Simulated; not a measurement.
# Ni2HY2Sc2O4, r2SCAN: a self-consistent calculation at fixed positions

Program: an electronic-structure code (development build), plane waves with its own PAW datasets. The cell is a stack of two films. It was generated, and needn't be a real material.

## Input

Lengths are in Å, energies in eV and positions fractional. Keys for the starting density, mixing and convergence are left out.

```yaml
crystal:
  lattice:
    - [5.458412, -0.089915, -0.074899]
    - [0.298026, 2.895516, -0.03329]
    - [-0.117158, -0.08409, 8.842944]
  atoms:
    - { symbol: Ni, position: [0.195692, 0.911705, 0.077144], spin: 2.0 }
    - { symbol: Ni, position: [0.609857, 0.20344, 0.039252], spin: -2.0 }
    - { symbol: H, position: [0.456166, 0.7205, 0.158125] }
    - { symbol: "Y", position: [0.412096, 0.348003, 0.297718] }
    - { symbol: "Y", position: [0.295016, 0.89343, 0.653997] }
    - { symbol: Sc, position: [0.916504, 0.870469, 0.308451] }
    - { symbol: Sc, position: [0.771344, 0.361988, 0.637531] }
    - { symbol: O, position: [0.658819, 0.912145, 0.50069] }
    - { symbol: O, position: [0.46141, 0.391583, 0.85009] }
    - { symbol: O, position: [0.075677, 0.402367, 0.443548] }
    - { symbol: O, position: [0.915724, 0.883969, 0.833729] }
kpoints:
  mp_grid: { grid: [4, 6, 2], shift: [0.0, 0.5, 0.0] }
magnetization:
  spin_polarized: true
scf:
  occupations: { method: fermi_dirac }
hamiltonian:
  pseudopotentials: { kind: paw }
  xc: r2scan
basis:
  ecutwfc: 500
```

## Result

- Free energy: -25984.5221 eV per cell, -2362.2293 eV per atom (its zero depends on the PAW datasets)
- Energy extrapolated to zero smearing: -25984.4384 eV per cell
- Valence electrons: 105
- k-points at the start of the run: 24
- Spin: collinear
- Total spin moment of the cell: about -0.1 μB

Electrons near each atom are the smooth valence density's integral over a sphere (radii in Å: Ni 1.38, H 0.66, Y 1.40, Sc 1.40, O 0.95). The spheres may overlap, only waves up to 11 Å⁻¹ are summed, and the values aren't ionic charges. The spin moments are the program's own, from other spheres that don't overlap.

| Atom | Electrons | Spin moment, μB |
|---|---|---|
| Ni 1 | 17.53 | 0.23 |
| Ni 2 | 17.53 | -0.74 |
| H 3 | 0.79 | 0.00 |
| Y 4 | 9.56 | 0.04 |
| Y 5 | 9.09 | -0.06 |
| Sc 6 | 10.06 | 0.13 |
| Sc 7 | 10.14 | -0.02 |
| O 8 | 5.84 | 0.00 |
| O 9 | 5.61 | -0.05 |
| O 10 | 5.80 | 0.01 |
| O 11 | 5.49 | -0.02 |

Long-wave Fourier components of the smooth valence density, as its integral over the cell times exp(-iG·r), in electrons:

| h k l | d, Å | Re | Im |
|---|---|---|---|
| 0 0 1 | 8.839 | 9.22 | -8.40 |
| 1 0 0 | 5.438 | -7.21 | -0.84 |
| 1 0 -1 | 4.684 | -2.86 | -4.64 |
| 1 0 1 | 4.581 | -17.1 | -8.69 |
| 0 0 2 | 4.420 | 10.7 | -13.3 |
| 1 0 -2 | 3.472 | -0.66 | -2.69 |
| 1 0 2 | 3.389 | -12.2 | 8.93 |
| 0 0 3 | 2.946 | 14.9 | -14.4 |
| 0 1 0 | 2.900 | 16.2 | -6.51 |
| 0 1 -1 | 2.772 | 11.6 | 0.92 |
| 0 1 1 | 2.739 | 13.1 | -10.6 |
| 2 0 0 | 2.719 | -5.16 | -8.84 |
| 1 1 0 | 2.655 | 18.1 | 13.3 |
| 1 0 -3 | 2.618 | 4.79 | 4.46 |

This state isn't known to be the ground state.
